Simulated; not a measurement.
# Pb2Bi2Cl2O4, PBE with spin-orbit coupling: a self-consistent calculation at fixed positions

Program: an electronic-structure code (development build), plane waves with its own PAW datasets. The cell matches entry 9012425 of the Crystallography Open Database, at 0.971 times its volume per atom.

## Input

Lengths are in Å, energies in eV and positions fractional. Keys for the starting density, mixing and convergence are left out.

```yaml
crystal:
  lattice:
    - [-5.572434, 0.0, 0.0]
    - [0.0, -5.520939, 0.0]
    - [2.786217, 0.0, 6.152257]
  atoms:
    - { symbol: Pb, position: [0.385, 0.75, 0.77] }
    - { symbol: Pb, position: [0.615, 0.25, 0.23] }
    - { symbol: Bi, position: [0.09, 0.75, 0.18] }
    - { symbol: Bi, position: [0.91, 0.25, 0.82] }
    - { symbol: Cl, position: [0.75, 0.75, 0.5] }
    - { symbol: Cl, position: [0.25, 0.25, 0.5] }
    - { symbol: O, position: [0.75, 0.0, 0.0] }
    - { symbol: O, position: [0.25, 0.5, 0.0] }
    - { symbol: O, position: [0.25, 0.0, 0.0] }
    - { symbol: O, position: [0.75, 0.5, 0.0] }
kpoints:
  mp_grid: { grid: [4, 3, 3], shift: [0.5, 0.5, 0.0] }
magnetization:
  noncollinear: true
  spin_orbit: true
scf:
  occupations: { method: fermi_dirac }
hamiltonian:
  pseudopotentials: { kind: paw_fr }
  xc: pbe
basis:
  ecutwfc: 420
```

## Result

- Free energy: -53196.9368 eV per cell, -5319.6937 eV per atom (its zero depends on the PAW datasets)
- Energy extrapolated to zero smearing: -53196.9368 eV per cell
- Valence electrons: 96
- k-points at the start of the run: 12
- Spin: spinor wavefunctions, with every site's spin moment under 0.01 μB

Electrons near each atom are the smooth valence density's integral over a sphere (radii in Å: Pb 1.40, Bi 1.40, Cl 1.28, O 0.95). The spheres may overlap, only waves up to 11 Å⁻¹ are summed, and the values aren't ionic charges.

| Atom | Electrons |
|---|---|
| Pb 1 | 11.90 |
| Pb 2 | 11.90 |
| Bi 3 | 12.76 |
| Bi 4 | 12.76 |
| Cl 5 | 6.20 |
| Cl 6 | 6.20 |
| O 7 | 5.63 |
| O 8 | 5.63 |
| O 9 | 5.63 |
| O 10 | 5.63 |

Long-wave Fourier components of the smooth valence density, as its integral over the cell times exp(-iG·r), in electrons:

| h k l | d, Å | Re | Im |
|---|---|---|---|
| 0 0 1 | 6.152 | 24.0 | 0.00 |
| 1 0 0 | 5.076 | 3.13 | 0.00 |
| 1 0 -1 | 5.076 | 3.13 | 0.00 |
| 0 1 1 | 4.109 | -0.69 | 0.00 |
| 0 1 -1 | 4.109 | 0.69 | 0.00 |
| 1 1 0 | 3.737 | 13.2 | 0.00 |
| 1 1 -1 | 3.737 | -13.2 | 0.00 |
| 1 -1 0 | 3.737 | -13.2 | 0.00 |
| 1 -1 -1 | 3.737 | 13.2 | 0.00 |
| 1 0 1 | 3.303 | 7.02 | 0.00 |
| 1 0 -2 | 3.303 | 7.02 | 0.00 |
| 0 0 2 | 3.076 | 0.43 | 0.00 |
| 1 1 1 | 2.835 | 32.7 | 0.00 |
| 1 1 -2 | 2.835 | -32.7 | 0.00 |

This state isn't known to be the ground state.
